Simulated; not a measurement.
# CaF6Pd, r2SCAN with spin-orbit coupling: a self-consistent calculation at fixed positions

Program: an electronic-structure code (development build), plane waves with its own PAW datasets. The cell is strained, with displaced atoms. It was generated, and needn't be a real material.

## Input

Lengths are in Å, energies in eV and positions fractional. Keys for the starting density, mixing and convergence are left out.

```yaml
crystal:
  lattice:
    - [2.511033, 4.359794, 0.018684]
    - [-2.620797, 4.423166, 0.018194]
    - [-2.583749, 1.515461, 4.822437]
  atoms:
    - { symbol: Ca, position: [0.518225, 0.014911, 0.505904] }
    - { symbol: F, position: [0.24918, 0.859837, 0.81573] }
    - { symbol: F, position: [0.897886, 0.439442, 0.787148] }
    - { symbol: F, position: [0.614704, 0.132256, 0.75088] }
    - { symbol: F, position: [0.765634, 0.139549, 0.194638] }
    - { symbol: F, position: [0.074652, 0.561945, 0.183682] }
    - { symbol: F, position: [0.33588, 0.916226, 0.193021] }
    - { symbol: Pd, position: [0.004415, 0.979878, 0.9947], spin: 1, spin_axis: [-0.45513, 0.26695, 0.84947] }
kpoints:
  mp_grid: { grid: [4, 5, 4], shift: [0.0, 0.5, 0.5] }
magnetization:
  noncollinear: true
  spin_orbit: true
scf:
  occupations: { method: fermi_dirac }
hamiltonian:
  pseudopotentials: { kind: paw_fr }
  xc: r2scan
basis:
  ecutwfc: 500
```

## Result

- Free energy: -13657.9416 eV per cell, -1707.2427 eV per atom (its zero depends on the PAW datasets)
- Energy extrapolated to zero smearing: -13657.9416 eV per cell
- Valence electrons: 70
- k-points at the start of the run: 80
- Spin: spinor wavefunctions, with every site's spin moment under 0.01 μB

Electrons near each atom are the smooth valence density's integral over a sphere (radii in Å: Ca 1.40, F 0.96, Pd 1.40). The spheres may overlap, only waves up to 11 Å⁻¹ are summed, and the values aren't ionic charges.

| Atom | Electrons |
|---|---|
| Ca 1 | 8.83 |
| F 2 | 6.96 |
| F 3 | 6.79 |
| F 4 | 6.80 |
| F 5 | 6.83 |
| F 6 | 6.86 |
| F 7 | 6.78 |
| Pd 8 | 19.69 |

Long-wave Fourier components of the smooth valence density, as its integral over the cell times exp(-iG·r), in electrons:

| h k l | d, Å | Re | Im |
|---|---|---|---|
| 0 0 1 | 4.816 | 18.2 | 1.40 |
| 0 1 1 | 4.283 | 10.9 | 3.54 |
| 1 0 0 | 4.199 | 10.0 | 0.13 |
| 1 1 0 | 4.191 | 9.23 | 1.76 |
| 0 1 0 | 3.800 | 25.3 | -0.39 |
| 1 1 1 | 3.766 | 24.7 | -1.63 |
| 1 0 -1 | 3.740 | 25.5 | -1.34 |
| 0 1 2 | 2.817 | 10.0 | 2.62 |
| 1 0 1 | 2.794 | 14.8 | -4.98 |
| 1 1 -1 | 2.778 | 13.2 | -1.82 |
| 1 2 1 | 2.570 | 0.76 | -0.82 |
| 1 -1 -1 | 2.565 | 1.09 | -1.55 |
| 2 1 0 | 2.515 | 0.81 | -1.65 |
| 0 1 -1 | 2.424 | 3.18 | 3.52 |

This state isn't known to be the ground state.
